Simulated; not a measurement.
# Er2Co2AlC, PBE: a self-consistent calculation at fixed positions

Program: an electronic-structure code (development build), plane waves with its own PAW datasets. The cell is a known structure type with other elements put in, then strained and with its atoms displaced. It was generated, and needn't be a real material.

## Input

Lengths are in Å, energies in eV and positions fractional. Keys for the starting density, mixing and convergence are left out.

```yaml
crystal:
  lattice:
    - [-1.989758, 2.928803, 4.258962]
    - [3.919887, -0.019593, -0.014291]
    - [1.96074, 2.989163, -4.314246]
  atoms:
    - { symbol: Er, position: [0.18864, 0.708078, 0.819973] }
    - { symbol: Er, position: [0.824281, 0.305892, 0.170427] }
    - { symbol: Co, position: [0.275809, 0.02094, 0.314872] }
    - { symbol: Co, position: [0.695519, 0.976848, 0.716347] }
    - { symbol: Al, position: [0.504079, 0.491707, 0.509406] }
    - { symbol: C, position: [0.976766, 0.976631, 0.984081] }
kpoints:
  mp_grid: { grid: [4, 5, 4], shift: [0.0, 0.5, 0.5] }
magnetization:
  spin_polarized: false
scf:
  occupations: { method: fermi_dirac }
  lower_state_search: "off"
hamiltonian:
  pseudopotentials: { kind: paw }
  xc: pbe
basis:
  ecutwfc: 420
```

## Result

- Free energy: -35214.1921 eV per cell, -5869.0320 eV per atom (its zero depends on the PAW datasets)
- Energy extrapolated to zero smearing: -35213.6219 eV per cell
- Valence electrons: 85
- k-points at the start of the run: 40
- Spin: not polarised

Electrons near each atom are the smooth valence density's integral over a sphere (radii in Å: Er 1.40, Co 1.39, Al 1.40, C 1.06). The spheres may overlap, only waves up to 11 Å⁻¹ are summed, and the values aren't ionic charges.

| Atom | Electrons |
|---|---|
| Er 1 | 20.08 |
| Er 2 | 20.10 |
| Co 3 | 17.21 |
| Co 4 | 17.71 |
| Al 5 | 2.61 |
| C 6 | 4.18 |

Long-wave Fourier components of the smooth valence density, as its integral over the cell times exp(-iG·r), in electrons:

| h k l | d, Å | Re | Im |
|---|---|---|---|
| 0 0 1 | 4.910 | 9.06 | 1.83 |
| 1 0 0 | 4.825 | 9.21 | -0.77 |
| 1 0 -1 | 4.279 | 11.4 | 7.23 |
| 1 -1 -1 | 3.574 | 10.4 | 5.10 |
| 0 1 0 | 3.554 | 19.2 | 0.96 |
| 1 -1 0 | 3.283 | -30.2 | -0.43 |
| 0 1 1 | 3.253 | -38.4 | 2.12 |
| 1 0 1 | 2.958 | 10.4 | 0.43 |
| 1 -1 -2 | 2.610 | 4.28 | -4.24 |
| 0 1 -1 | 2.610 | 17.1 | -1.64 |
| 2 -1 -1 | 2.599 | 14.8 | -1.19 |
| 1 0 -2 | 2.589 | -31.7 | 0.10 |
| 1 1 0 | 2.569 | 12.6 | -1.87 |
| 2 0 -1 | 2.551 | -27.5 | 1.90 |

This state isn't known to be the ground state.
